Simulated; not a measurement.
# K2Cl8, a composed functional: a self-consistent calculation at fixed positions

Program: an electronic-structure code (development build), plane waves with its own PAW datasets. The cell is a known structure type with other elements put in, at an estimated volume. It was generated, and needn't be a real material.

## Input

Lengths are in Å, energies in eV and positions fractional. Keys for the starting density, mixing and convergence are left out.

```yaml
crystal:
  lattice:
    - [6.53885, 0.0, 0.0]
    - [0.0, 7.624008, 0.0]
    - [-2.091399, 0.0, 6.056679]
  atoms:
    - { symbol: K, position: [0.5, 0.33737, 0.25] }
    - { symbol: K, position: [0.5, 0.66263, 0.75] }
    - { symbol: Cl, position: [0.2742, 0.6063, 0.0029] }
    - { symbol: Cl, position: [0.7258, 0.6063, 0.4971] }
    - { symbol: Cl, position: [0.7258, 0.3937, 0.9971] }
    - { symbol: Cl, position: [0.2742, 0.3937, 0.5029] }
    - { symbol: Cl, position: [0.2443, 0.1375, 0.0233] }
    - { symbol: Cl, position: [0.7557, 0.1375, 0.4767] }
    - { symbol: Cl, position: [0.7557, 0.8625, 0.9767] }
    - { symbol: Cl, position: [0.2443, 0.8625, 0.5233] }
kpoints:
  mp_grid: { grid: [2, 1, 2], shift: [0, 0, 0] }
magnetization:
  spin_polarized: false
scf:
  occupations: { method: fermi_dirac }
hamiltonian:
  pseudopotentials: { kind: paw }
  xc: { exchange: pbesol, correlation: pbesol, exx: { coeff: 0.103 } }
basis:
  ecutwfc: 420
```

## Result

The hybrid ran on the mesh above. Its free energy and density were then corrected to a 3×3×3 mesh, by adding the change that a PBEsol run showed between the two meshes.

- Free energy: -11538.7354 eV per cell, -1153.8735 eV per atom (its zero depends on the PAW datasets)
- Valence electrons: 74
- k-points at the start of the run: 4
- Spin: not polarised

Electrons near each atom are the smooth valence density's integral over a sphere (radii in Å: K 1.40, Cl 1.28). The spheres may overlap, only waves up to 11 Å⁻¹ are summed, and the values aren't ionic charges.

| Atom | Electrons |
|---|---|
| K 1 | 8.31 |
| K 2 | 8.31 |
| Cl 3 | 5.98 |
| Cl 4 | 5.98 |
| Cl 5 | 5.98 |
| Cl 6 | 5.98 |
| Cl 7 | 5.96 |
| Cl 8 | 5.96 |
| Cl 9 | 5.96 |
| Cl 10 | 5.96 |

Long-wave Fourier components of the smooth valence density, as its integral over the cell times exp(-iG·r), in electrons:

| h k l | d, Å | Re | Im |
|---|---|---|---|
| 0 1 0 | 7.624 | -11.7 | 0.00 |
| 1 0 0 | 6.181 | -17.8 | 0.00 |
| 1 1 0 | 4.801 | 10.1 | 0.00 |
| 1 -1 0 | 4.801 | 10.1 | 0.00 |
| 0 1 1 | 4.742 | -13.7 | 0.00 |
| 0 1 -1 | 4.742 | 13.7 | 0.00 |
| 1 1 -1 | 4.335 | -13.8 | 0.00 |
| 1 -1 -1 | 4.335 | 13.8 | 0.00 |
| 0 2 0 | 3.812 | -4.16 | 0.00 |
| 1 1 1 | 3.369 | 7.09 | 0.00 |
| 1 -1 1 | 3.369 | -7.09 | 0.00 |
| 1 2 0 | 3.244 | 4.17 | 0.00 |
| 1 -2 0 | 3.244 | 4.17 | 0.00 |
| 0 2 1 | 3.226 | 7.08 | 0.00 |

This state isn't known to be the ground state.
